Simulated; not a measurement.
# Zn2Sc4, a composed functional: a self-consistent calculation at fixed positions

Program: an electronic-structure code (development build), plane waves with its own PAW datasets. The cell is a known structure type with other elements put in, at an estimated volume. It was generated, and needn't be a real material.

## Input

Lengths are in Å, energies in eV and positions fractional. Keys for the starting density, mixing and convergence are left out.

```yaml
crystal:
  lattice:
    - [5.418075, 0.0, 0.0]
    - [0.0, 5.418075, 0.0]
    - [0.0, 0.0, 3.608902]
  atoms:
    - { symbol: Zn, position: [0.0, 0.0, 0.0] }
    - { symbol: Zn, position: [0.5, 0.5, 0.5] }
    - { symbol: Sc, position: [0.3024, 0.3024, 0.0] }
    - { symbol: Sc, position: [0.1976, 0.8024, 0.5] }
    - { symbol: Sc, position: [0.6976, 0.6976, 0.0] }
    - { symbol: Sc, position: [0.8024, 0.1976, 0.5] }
kpoints:
  mp_grid: { grid: [4, 4, 5], shift: [0.0, 0.0, 0.0] }
magnetization:
  spin_polarized: false
scf:
  occupations: { method: cold, width: 0.0265 }
  lower_state_search: "off"
hamiltonian:
  pseudopotentials: { kind: paw }
  xc:
    exchange: { pbe: { weight: 1.0, kappa: 1.123, mu: 0.2654 } }
    correlation: pbesol
basis:
  ecutwfc: 420
```

## Result

- Free energy: -15310.4714 eV per cell, -2551.7452 eV per atom (its zero depends on the PAW datasets)
- Energy extrapolated to zero smearing: -15310.4714 eV per cell
- Valence electrons: 68
- k-points at the start of the run: 18
- Spin: not polarised

Electrons near each atom are the smooth valence density's integral over a sphere (radii in Å: Zn 1.40, Sc 1.40). The spheres may overlap, only waves up to 11 Å⁻¹ are summed, and the values aren't ionic charges.

| Atom | Electrons |
|---|---|
| Zn 1 | 12.30 |
| Zn 2 | 12.30 |
| Sc 3 | 9.92 |
| Sc 4 | 9.92 |
| Sc 5 | 9.92 |
| Sc 6 | 9.92 |

Long-wave Fourier components of the smooth valence density, as its integral over the cell times exp(-iG·r), in electrons:

| h k l | d, Å | Re | Im |
|---|---|---|---|
| 1 1 0 | 3.831 | 22.4 | 0.00 |
| 1 -1 0 | 3.831 | 22.4 | 0.00 |
| 0 1 1 | 3.004 | 8.64 | 0.00 |
| 0 1 -1 | 3.004 | 8.64 | 0.00 |
| 1 0 1 | 3.004 | 8.64 | 0.00 |
| 1 0 -1 | 3.004 | 8.64 | 0.00 |
| 0 2 0 | 2.709 | -2.47 | 0.00 |
| 2 0 0 | 2.709 | -2.47 | 0.00 |
| 1 1 1 | 2.627 | -20.1 | 0.00 |
| 1 1 -1 | 2.627 | -20.1 | 0.00 |
| 1 -1 1 | 2.627 | 20.1 | 0.00 |
| 1 -1 -1 | 2.627 | 20.1 | 0.00 |
| 1 2 0 | 2.423 | 11.9 | 0.00 |
| 1 -2 0 | 2.423 | -11.9 | 0.00 |

This state isn't known to be the ground state.
